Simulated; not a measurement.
# Pd23Sc8, PBE: a self-consistent calculation at fixed positions

Program: an electronic-structure code (development build), plane waves with its own PAW datasets. The cell is a crystal's, with a point defect. It was generated, and needn't be a real material.

## Input

Lengths are in Å, energies in eV and positions fractional. Keys for the starting density, mixing and convergence are left out.

```yaml
crystal:
  lattice:
    - [4.267727, -4.218724, -3.930854]
    - [8.194952, 3.947352, -0.06913]
    - [0.020261, -4.126134, 7.789378]
  atoms:
    - { symbol: Pd, position: [0.868423, 0.564639, 0.186607] }
    - { symbol: Pd, position: [0.875269, 0.060781, 0.683822] }
    - { symbol: Pd, position: [0.621289, 0.188408, 0.067369] }
    - { symbol: Pd, position: [0.373769, 0.31087, 0.435451] }
    - { symbol: Pd, position: [0.627786, 0.690206, 0.561323] }
    - { symbol: Pd, position: [0.380269, 0.813283, 0.936173] }
    - { symbol: Pd, position: [0.126478, 0.940347, 0.317177] }
    - { symbol: Pd, position: [0.132667, 0.432997, 0.811573] }
    - { symbol: Pd, position: [2.3e-05, 0.246864, 0.246483] }
    - { symbol: Pd, position: [0.504652, 0.493921, 0.001342] }
    - { symbol: Pd, position: [0.994471, 0.75288, 0.745321] }
    - { symbol: Pd, position: [0.756256, 0.872337, 0.122569] }
    - { symbol: Pd, position: [0.504558, 0.995433, 0.497942] }
    - { symbol: Pd, position: [0.741592, 0.372308, 0.622686] }
    - { symbol: Pd, position: [0.253228, 0.622687, 0.3733] }
    - { symbol: Pd, position: [0.242391, 0.123505, 0.867345] }
    - { symbol: Pd, position: [0.866521, 0.807743, 0.437389] }
    - { symbol: Pd, position: [0.878648, 0.314642, 0.93472] }
    - { symbol: Pd, position: [0.621, 0.44241, 0.31291] }
    - { symbol: Pd, position: [0.376112, 0.563746, 0.688596] }
    - { symbol: Pd, position: [0.12347, 0.688101, 0.062159] }
    - { symbol: Pd, position: [0.621074, 0.938433, 0.811351] }
    - { symbol: Pd, position: [0.131191, 0.183858, 0.567788] }
    - { symbol: Sc, position: [0.000663, 0.993555, 0.996046] }
    - { symbol: Sc, position: [0.994284, 0.503193, 0.499225] }
    - { symbol: Sc, position: [0.498386, 0.752661, 0.249021] }
    - { symbol: Sc, position: [0.746919, 0.128734, 0.377256] }
    - { symbol: Sc, position: [0.496063, 0.250349, 0.747789] }
    - { symbol: Sc, position: [0.246611, 0.374808, 0.125649] }
    - { symbol: Sc, position: [0.75249, 0.622057, 0.873779] }
    - { symbol: Sc, position: [0.254193, 0.87446, 0.632991] }
kpoints:
  mp_grid: { grid: [3, 2, 2], shift: [0.0, 0.0, 0.0] }
magnetization:
  spin_polarized: false
scf:
  occupations: { method: fermi_dirac }
  lower_state_search: "off"
hamiltonian:
  pseudopotentials: { kind: paw }
  xc: pbe
basis:
  ecutwfc: 420
```

## Result

- Free energy: -177486.5559 eV per cell, -5725.3728 eV per atom (its zero depends on the PAW datasets)
- Energy extrapolated to zero smearing: -177486.2823 eV per cell
- Valence electrons: 502
- k-points at the start of the run: 8
- Spin: not polarised

Electrons near each atom are the smooth valence density's integral over a sphere (radii in Å: Pd 1.40, Sc 1.40). The spheres may overlap, only waves up to 11 Å⁻¹ are summed, and the values aren't ionic charges.

| Atom | Electrons |
|---|---|
| Pd 1 | 17.32 |
| Pd 2 | 17.32 |
| Pd 3 | 17.26 |
| Pd 4 | 17.27 |
| Pd 5 | 17.34 |
| Pd 6 | 17.28 |
| Pd 7 | 17.26 |
| Pd 8 | 17.32 |
| Pd 9 | 17.25 |
| Pd 10 | 17.30 |
| Pd 11 | 17.32 |
| Pd 12 | 17.28 |
| Pd 13 | 17.30 |
| Pd 14 | 17.31 |
| Pd 15 | 17.29 |
| Pd 16 | 17.32 |
| Pd 17 | 17.32 |
| Pd 18 | 17.30 |
| Pd 19 | 17.32 |
| Pd 20 | 17.30 |
| Pd 21 | 17.29 |
| Pd 22 | 17.31 |
| Pd 23 | 17.31 |
| Sc 24 | 9.55 |
| Sc 25 | 9.57 |
| Sc 26 | 9.56 |
| Sc 27 | 9.56 |
| Sc 28 | 9.59 |
| Sc 29 | 9.54 |
| Sc 30 | 9.58 |
| Sc 31 | 9.61 |

Long-wave Fourier components of the smooth valence density, as its integral over the cell times exp(-iG·r), in electrons:

| h k l | d, Å | Re | Im |
|---|---|---|---|
| 0 1 0 | 8.609 | -14.8 | 7.21 |
| 0 0 1 | 8.514 | -7.94 | 16.8 |
| 1 0 0 | 6.790 | 8.87 | 12.6 |
| 0 1 -1 | 6.599 | -13.3 | -14.3 |
| 1 1 0 | 6.139 | 12.5 | 4.90 |
| 1 0 -1 | 5.772 | -5.78 | 12.4 |
| 1 1 -1 | 5.723 | -0.35 | 15.2 |
| 0 1 1 | 5.624 | -0.77 | 17.2 |
| 1 0 1 | 4.941 | 17.8 | -5.59 |
| 1 -1 0 | 4.777 | 11.2 | 12.1 |
| 1 1 1 | 4.466 | 11.7 | -11.0 |
| 0 2 0 | 4.304 | -10.9 | 11.5 |
| 0 0 2 | 4.257 | 7.47 | 8.62 |
| 1 -1 -1 | 4.208 | -9.79 | 8.89 |

This state isn't known to be the ground state.
